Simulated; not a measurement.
# CH4, r2SCAN: a self-consistent calculation at fixed positions

Program: an electronic-structure code (development build), plane waves with its own PAW datasets. The system is an isolated atom, molecule or cluster in a periodic box.

## Input

Lengths are in Å, energies in eV and positions fractional. Keys for the starting density, mixing and convergence are left out.

```yaml
crystal:
  lattice:
    - [12.563313, 0.0, 0.0]
    - [0.0, 12.636293, 0.0]
    - [0.0, 0.0, 12.681915]
  atoms:
    - { symbol: C, position: [0.50513448, 0.517920336, 0.504715713] }
    - { symbol: H, position: [0.484513122, 0.434931984, 0.523116761] }
    - { symbol: H, position: [0.546269857, 0.517263018, 0.433367384] }
    - { symbol: H, position: [0.562541494, 0.537451117, 0.566632616] }
    - { symbol: H, position: [0.437458506, 0.565068016, 0.502622345] }
kpoints:
  mp_grid: { grid: [1, 1, 1], shift: [0.0, 0.0, 0.0] }
magnetization:
  spin_polarized: false
scf:
  occupations: { method: fermi_dirac, width: 0.0409 }
  lower_state_search: "off"
hamiltonian:
  pseudopotentials: { kind: paw }
  xc: r2scan
basis:
  ecutwfc: 500
```

## Result

- Free energy: -316.5660 eV per cell, -63.3132 eV per atom (its zero depends on the PAW datasets)
- Energy extrapolated to zero smearing: -316.5660 eV per cell
- Valence electrons: 8
- k-points at the start of the run: 1
- Spin: not polarised

Electrons near each atom are the smooth valence density's integral over a sphere (radii in Å: C 1.06, H 0.66). The spheres may overlap, only waves up to 11 Å⁻¹ are summed, and the values aren't ionic charges.

| Atom | Electrons |
|---|---|
| C 1 | 4.70 |
| H 2 | 0.86 |
| H 3 | 0.94 |
| H 4 | 0.87 |
| H 5 | 0.94 |

Long-wave Fourier components of the smooth valence density, as its integral over the cell times exp(-iG·r), in electrons:

| h k l | d, Å | Re | Im |
|---|---|---|---|
| 0 0 1 | 12.682 | -7.61 | 0.27 |
| 0 1 0 | 12.636 | -7.57 | 0.77 |
| 1 0 0 | 12.563 | -7.59 | 0.31 |
| 0 1 1 | 8.951 | 7.19 | -0.97 |
| 0 1 -1 | 8.951 | 7.22 | -0.48 |
| 1 0 1 | 8.925 | 7.21 | -0.50 |
| 1 0 -1 | 8.925 | 7.25 | 0.00 |
| 1 1 0 | 8.909 | 7.17 | -1.03 |
| 1 -1 0 | 8.909 | 7.22 | 0.39 |
| 1 1 1 | 7.290 | -6.80 | 1.14 |
| 1 1 -1 | 7.290 | -6.86 | 0.73 |
| 1 -1 1 | 7.290 | -6.86 | -0.15 |
| 1 -1 -1 | 7.290 | -6.87 | -0.65 |
| 0 0 2 | 6.341 | 6.56 | -0.50 |

This state isn't known to be the ground state.
